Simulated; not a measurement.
# SrCeNiO2, r2SCAN: a self-consistent calculation at fixed positions

Program: an electronic-structure code (development build), plane waves with its own PAW datasets. The cell is a crystal's, with a point defect. It was generated, and needn't be a real material.

## Input

Lengths are in Å, energies in eV and positions fractional. Keys for the starting density, mixing and convergence are left out.

```yaml
crystal:
  lattice:
    - [-0.004418, 3.787726, 0.046316]
    - [3.815736, -0.004418, -0.029493]
    - [1.953555, 1.816438, -6.247689]
  atoms:
    - { symbol: Sr, position: [0.655142, 0.651308, 0.673177] }
    - { symbol: Ce, position: [0.358508, 0.352025, 0.318426] }
    - { symbol: Ni, position: [0.991366, 0.986807, 0.99605] }
    - { symbol: O, position: [0.866574, 0.850621, 0.269334] }
    - { symbol: O, position: [0.129558, 0.116011, 0.731792] }
kpoints:
  mp_grid: { grid: [5, 5, 3], shift: [0.5, 0.5, 0.0] }
magnetization:
  spin_polarized: false
scf:
  occupations: { method: gaussian, width: 0.0125 }
  lower_state_search: standard
hamiltonian:
  pseudopotentials: { kind: paw }
  xc: r2scan
basis:
  ecutwfc: 500
```

## Result

- Free energy: -17130.8924 eV per cell, -3426.1785 eV per atom (its zero depends on the PAW datasets)
- Energy extrapolated to zero smearing: -17130.8922 eV per cell
- Valence electrons: 52
- k-points at the start of the run: 38
- Spin: not polarised

Electrons near each atom are the smooth valence density's integral over a sphere (radii in Å: Sr 1.40, Ce 1.40, Ni 1.38, O 0.95). The spheres may overlap, only waves up to 11 Å⁻¹ are summed, and the values aren't ionic charges.

| Atom | Electrons |
|---|---|
| Sr 1 | 8.10 |
| Ce 2 | 9.30 |
| Ni 3 | 18.94 |
| O 4 | 5.73 |
| O 5 | 5.77 |

Long-wave Fourier components of the smooth valence density, as its integral over the cell times exp(-iG·r), in electrons:

| h k l | d, Å | Re | Im |
|---|---|---|---|
| 0 0 1 | 6.254 | 7.83 | -0.91 |
| 0 1 1 | 3.665 | 15.7 | 2.53 |
| 1 0 0 | 3.649 | 14.5 | 0.89 |
| 0 1 0 | 3.634 | 14.5 | 1.70 |
| 1 0 1 | 3.600 | 15.8 | 1.63 |
| 0 0 2 | 3.127 | -0.89 | 0.52 |
| 1 0 -1 | 2.838 | 14.5 | -0.23 |
| 0 1 2 | 2.837 | 14.4 | 1.37 |
| 0 1 -1 | 2.793 | 14.3 | -0.23 |
| 1 0 2 | 2.770 | 14.1 | 1.37 |
| 1 -1 0 | 2.691 | 28.7 | -1.38 |
| 1 1 1 | 2.685 | 28.4 | 2.85 |
| 1 -1 -1 | 2.497 | 8.35 | -0.82 |
| 1 1 0 | 2.473 | 9.32 | 1.23 |

This state isn't known to be the ground state.
